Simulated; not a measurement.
# In8K4Si, r2SCAN: a self-consistent calculation at fixed positions

Program: an electronic-structure code (development build), plane waves with its own PAW datasets. The cell is a crystal's, with a point defect. It was generated, and needn't be a real material.

## Input

Lengths are in Å, energies in eV and positions fractional. Keys for the starting density, mixing and convergence are left out.

```yaml
crystal:
  lattice:
    - [6.702848, 0.055219, -0.035974]
    - [-3.303603, 5.735126, -0.022527]
    - [-0.05812, -0.07558, 10.859284]
  atoms:
    - { symbol: In, position: [0.826124, 0.676124, 0.262939] }
    - { symbol: In, position: [0.160596, 0.828835, 0.76384] }
    - { symbol: In, position: [0.346224, 0.18579, 0.254791] }
    - { symbol: In, position: [0.141217, 0.319875, 0.763568] }
    - { symbol: In, position: [0.838549, 0.18615, 0.249954] }
    - { symbol: In, position: [0.652267, 0.825476, 0.744427] }
    - { symbol: K, position: [0.354446, 0.67445, 0.072885] }
    - { symbol: K, position: [0.652389, 0.334071, 0.565248] }
    - { symbol: K, position: [0.32412, 0.651752, 0.432249] }
    - { symbol: K, position: [0.675575, 0.34361, 0.929982] }
    - { symbol: In, position: [0.995489, 0.005174, 0.0089] }
    - { symbol: In, position: [0.034484, 0.015183, 0.498726] }
    - { symbol: Si, position: [0.012986, 0.250297, 0.408545] }
kpoints:
  mp_grid: { grid: [3, 3, 2], shift: [0.5, 0.0, 0.5] }
magnetization:
  spin_polarized: false
scf:
  occupations: { method: fermi_dirac }
  lower_state_search: "off"
hamiltonian:
  pseudopotentials: { kind: paw }
  xc: r2scan
basis:
  ecutwfc: 500
```

## Result

- Free energy: -51697.6252 eV per cell, -3976.7404 eV per atom (its zero depends on the PAW datasets)
- Energy extrapolated to zero smearing: -51697.5211 eV per cell
- Valence electrons: 144
- k-points at the start of the run: 9
- Spin: not polarised

Electrons near each atom are the smooth valence density's integral over a sphere (radii in Å: In 1.40, K 1.40, Si 1.40). The spheres may overlap, only waves up to 11 Å⁻¹ are summed, and the values aren't ionic charges.

| Atom | Electrons |
|---|---|
| In 1 | 11.35 |
| In 2 | 11.32 |
| In 3 | 11.36 |
| In 4 | 11.33 |
| In 5 | 11.83 |
| In 6 | 11.33 |
| K 7 | 7.82 |
| K 8 | 7.84 |
| K 9 | 7.96 |
| K 10 | 7.83 |
| In 11 | 11.34 |
| In 12 | 11.90 |
| Si 13 | 4.84 |

Long-wave Fourier components of the smooth valence density, as its integral over the cell times exp(-iG·r), in electrons:

| h k l | d, Å | Re | Im |
|---|---|---|---|
| 0 0 1 | 10.858 | -3.00 | -3.07 |
| 1 0 0 | 5.835 | 20.5 | -0.83 |
| 0 1 0 | 5.762 | 15.8 | -5.14 |
| 1 -1 0 | 5.752 | 19.3 | 3.19 |
| 0 0 2 | 5.429 | -22.9 | 6.83 |
| 1 0 -1 | 5.175 | -9.01 | 1.84 |
| 0 1 -1 | 5.119 | 11.3 | 1.56 |
| 1 0 1 | 5.106 | 6.72 | 1.40 |
| 1 -1 -1 | 5.088 | 5.35 | 2.89 |
| 1 -1 1 | 5.079 | -7.55 | -1.46 |
| 0 1 1 | 5.061 | -9.76 | 3.84 |
| 1 0 -2 | 4.007 | -0.33 | -7.60 |
| 0 1 -2 | 3.979 | 0.09 | 0.99 |
| 1 -1 -2 | 3.953 | 1.70 | -0.30 |

This state isn't known to be the ground state.
